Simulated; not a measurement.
# Cu2Ga2Se4, r2SCANh: a self-consistent calculation at fixed positions

Program: an electronic-structure code (development build), plane waves with its own PAW datasets. The cell is strained, with displaced atoms. It was generated, and needn't be a real material.

## Input

Lengths are in Å, energies in eV and positions fractional. Keys for the starting density, mixing and convergence are left out.

```yaml
crystal:
  lattice:
    - [-0.022988, 5.415972, -0.027447]
    - [5.531699, -0.022988, -0.001415]
    - [2.755744, 2.723421, -5.448553]
  atoms:
    - { symbol: Cu, position: [0.998602, 0.062379, 0.939561] }
    - { symbol: Cu, position: [0.751329, 0.233378, 0.51258] }
    - { symbol: Ga, position: [0.541105, 0.469038, 0.995811] }
    - { symbol: Ga, position: [0.303254, 0.767312, 0.464757] }
    - { symbol: Se, position: [0.368636, 0.30893, 0.751515] }
    - { symbol: Se, position: [0.66144, 0.127735, 0.256501] }
    - { symbol: Se, position: [0.876971, 0.861954, 0.760194] }
    - { symbol: Se, position: [0.076944, 0.603806, 0.29869] }
kpoints:
  mp_grid: { grid: [2, 2, 2], shift: [0, 0, 0] }
magnetization:
  spin_polarized: false
scf:
  occupations: { method: fermi_dirac }
hamiltonian:
  pseudopotentials: { kind: paw }
  xc: r2scanh
basis:
  ecutwfc: 500
```

## Result

The hybrid ran on the mesh above. Its free energy and density were then corrected to a 4×4×4 mesh, by adding the change that an r2SCAN run showed between the two meshes.

- Free energy: -42753.9166 eV per cell, -5344.2396 eV per atom (its zero depends on the PAW datasets)
- Valence electrons: 128
- k-points at the start of the run: 8
- Spin: not polarised

Electrons near each atom are the smooth valence density's integral over a sphere (radii in Å: Cu 1.40, Ga 1.40, Se 1.40). The spheres may overlap, only waves up to 11 Å⁻¹ are summed, and the values aren't ionic charges.

| Atom | Electrons |
|---|---|
| Cu 1 | 19.34 |
| Cu 2 | 19.21 |
| Ga 3 | 12.07 |
| Ga 4 | 12.16 |
| Se 5 | 15.65 |
| Se 6 | 15.43 |
| Se 7 | 15.38 |
| Se 8 | 15.20 |

Long-wave Fourier components of the smooth valence density, as its integral over the cell times exp(-iG·r), in electrons:

| h k l | d, Å | Re | Im |
|---|---|---|---|
| 0 0 1 | 5.434 | -4.68 | 6.28 |
| 0 1 1 | 4.931 | 11.0 | 6.74 |
| 0 1 0 | 4.929 | 10.4 | -18.5 |
| 1 0 1 | 4.867 | 7.99 | 0.97 |
| 1 0 0 | 4.828 | 8.38 | 14.2 |
| 1 -1 0 | 3.886 | -2.41 | 0.67 |
| 1 1 1 | 3.854 | 0.86 | -5.88 |
| 1 -1 1 | 3.171 | 53.4 | 47.5 |
| 1 1 2 | 3.155 | 45.8 | -38.7 |
| 1 -1 -1 | 3.151 | 45.3 | -51.3 |
| 1 1 0 | 3.132 | 38.5 | 33.7 |
| 0 1 2 | 3.031 | -6.45 | -2.29 |
| 0 1 -1 | 3.030 | -1.59 | -10.9 |
| 1 0 2 | 3.025 | 3.97 | 18.9 |

This state isn't known to be the ground state.
